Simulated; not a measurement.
# Hg2Cs4Se4, PBE: a self-consistent calculation at fixed positions

Program: an electronic-structure code (development build), plane waves with its own PAW datasets. The cell is strained, with displaced atoms. It was generated, and needn't be a real material.

## Input

Lengths are in Å, energies in eV and positions fractional. Keys for the starting density, mixing and convergence are left out.

```yaml
crystal:
  lattice:
    - [8.237124, -0.053017, -0.116461]
    - [-0.066913, 10.154298, 0.08386]
    - [-0.067034, 0.038245, 4.680801]
  atoms:
    - { symbol: Hg, position: [0.499641, 0.497848, 0.007839] }
    - { symbol: Hg, position: [0.975739, 0.998779, 0.018712] }
    - { symbol: Cs, position: [0.408976, 0.829656, 0.488699] }
    - { symbol: Cs, position: [0.614949, 0.178458, 0.511243] }
    - { symbol: Cs, position: [0.885207, 0.656169, 0.487526] }
    - { symbol: Cs, position: [0.107526, 0.324302, 0.493692] }
    - { symbol: Se, position: [0.222436, 0.591057, 0.009633] }
    - { symbol: Se, position: [0.754214, 0.415309, 0.989027] }
    - { symbol: Se, position: [0.720163, 0.904368, 0.011515] }
    - { symbol: Se, position: [0.256834, 0.098693, 0.003192] }
kpoints:
  mp_grid: { grid: [3, 2, 4], shift: [0.0, 0.0, 0.5] }
magnetization:
  spin_polarized: false
scf:
  occupations: { method: fermi_dirac, width: 0.013 }
  lower_state_search: "off"
hamiltonian:
  pseudopotentials: { kind: paw }
  xc: pbe
basis:
  ecutwfc: 420
```

## Result

- Free energy: -72194.5561 eV per cell, -7219.4556 eV per atom (its zero depends on the PAW datasets)
- Energy extrapolated to zero smearing: -72194.5561 eV per cell
- Valence electrons: 140
- k-points at the start of the run: 12
- Spin: not polarised

Electrons near each atom are the smooth valence density's integral over a sphere (radii in Å: Hg 1.40, Cs 1.40, Se 1.40). The spheres may overlap, only waves up to 11 Å⁻¹ are summed, and the values aren't ionic charges.

| Atom | Electrons |
|---|---|
| Hg 1 | 18.77 |
| Hg 2 | 18.72 |
| Cs 3 | 6.70 |
| Cs 4 | 6.70 |
| Cs 5 | 6.70 |
| Cs 6 | 6.70 |
| Se 7 | 15.01 |
| Se 8 | 15.21 |
| Se 9 | 15.17 |
| Se 10 | 14.99 |

Long-wave Fourier components of the smooth valence density, as its integral over the cell times exp(-iG·r), in electrons:

| h k l | d, Å | Re | Im |
|---|---|---|---|
| 0 1 0 | 10.153 | -1.71 | -0.49 |
| 1 0 0 | 8.234 | -1.12 | 3.83 |
| 1 -1 0 | 6.435 | 21.5 | 2.38 |
| 1 1 0 | 6.356 | 18.1 | 1.25 |
| 0 2 0 | 5.076 | 43.0 | -0.37 |
| 0 0 1 | 4.679 | 64.6 | -4.49 |
| 1 -2 0 | 4.346 | 38.3 | 8.45 |
| 1 2 0 | 4.297 | -36.8 | -0.92 |
| 0 1 1 | 4.276 | 1.59 | -1.33 |
| 0 1 -1 | 4.223 | -2.48 | 2.40 |
| 1 0 -1 | 4.118 | 0.63 | 2.80 |
| 2 0 0 | 4.117 | -16.4 | -3.09 |
| 1 0 1 | 4.019 | -1.37 | 0.13 |
| 1 -1 -1 | 3.844 | 30.3 | 4.10 |

This state isn't known to be the ground state.
